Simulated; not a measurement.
# TiSb2, a composed functional: a self-consistent calculation at fixed positions

Program: an electronic-structure code (development build), plane waves with its own PAW datasets. The cell is a crystal's, with a point defect. It was generated, and needn't be a real material.

## Input

Lengths are in Å, energies in eV and positions fractional. Keys for the starting density, mixing and convergence are left out.

```yaml
crystal:
  lattice:
    - [2.136406, 3.693712, -0.0038]
    - [-2.091672, 3.667884, -0.016615]
    - [0.019625, -0.01805, 6.495815]
  atoms:
    - { symbol: Ti, position: [0.983756, 0.00463, 0.999513] }
    - { symbol: Sb, position: [0.31557, 0.360302, 0.253466] }
    - { symbol: Sb, position: [0.708366, 0.61822, 0.746875] }
kpoints:
  mp_grid: { grid: [3, 3, 2], shift: [0, 0, 0] }
magnetization:
  spin_polarized: false
scf:
  occupations: { method: cold, width: 0.0951 }
hamiltonian:
  pseudopotentials: { kind: paw }
  xc: { exchange: pbe, correlation: pbe, exx: { coeff: 0.2 } }
basis:
  ecutwfc: 420
```

## Result

The hybrid ran on the mesh above. Its free energy and density were then corrected to a 5×5×3 mesh, by adding the change that a PBE run showed between the two meshes.

- Free energy: -15472.9188 eV per cell, -5157.6396 eV per atom (its zero depends on the PAW datasets)
- Valence electrons: 42
- k-points at the start of the run: 10
- Spin: not polarised

Electrons near each atom are the smooth valence density's integral over a sphere (radii in Å: Ti 1.40, Sb 1.40). The spheres may overlap, only waves up to 11 Å⁻¹ are summed, and the values aren't ionic charges.

| Atom | Electrons |
|---|---|
| Ti 1 | 10.52 |
| Sb 2 | 12.96 |
| Sb 3 | 12.97 |

Long-wave Fourier components of the smooth valence density, as its integral over the cell times exp(-iG·r), in electrons:

| h k l | d, Å | Re | Im |
|---|---|---|---|
| 0 0 1 | 6.496 | 9.93 | 0.03 |
| 1 0 0 | 3.686 | 1.48 | 1.38 |
| 1 1 0 | 3.680 | -1.11 | 0.68 |
| 0 1 0 | 3.647 | -5.83 | -1.20 |
| 0 0 2 | 3.248 | -11.2 | 0.09 |
| 1 1 -1 | 3.210 | -8.94 | 0.64 |
| 1 0 1 | 3.209 | -9.95 | 2.14 |
| 1 0 -1 | 3.202 | 25.1 | -0.55 |
| 1 1 1 | 3.195 | 24.1 | 0.43 |
| 0 1 -1 | 3.191 | 21.0 | 0.69 |
| 0 1 1 | 3.169 | -5.67 | -1.08 |
| 1 1 -2 | 2.442 | 13.1 | 0.36 |
| 1 0 2 | 2.440 | 11.3 | 0.24 |
| 0 1 -2 | 2.435 | 15.5 | 0.48 |

This state isn't known to be the ground state.
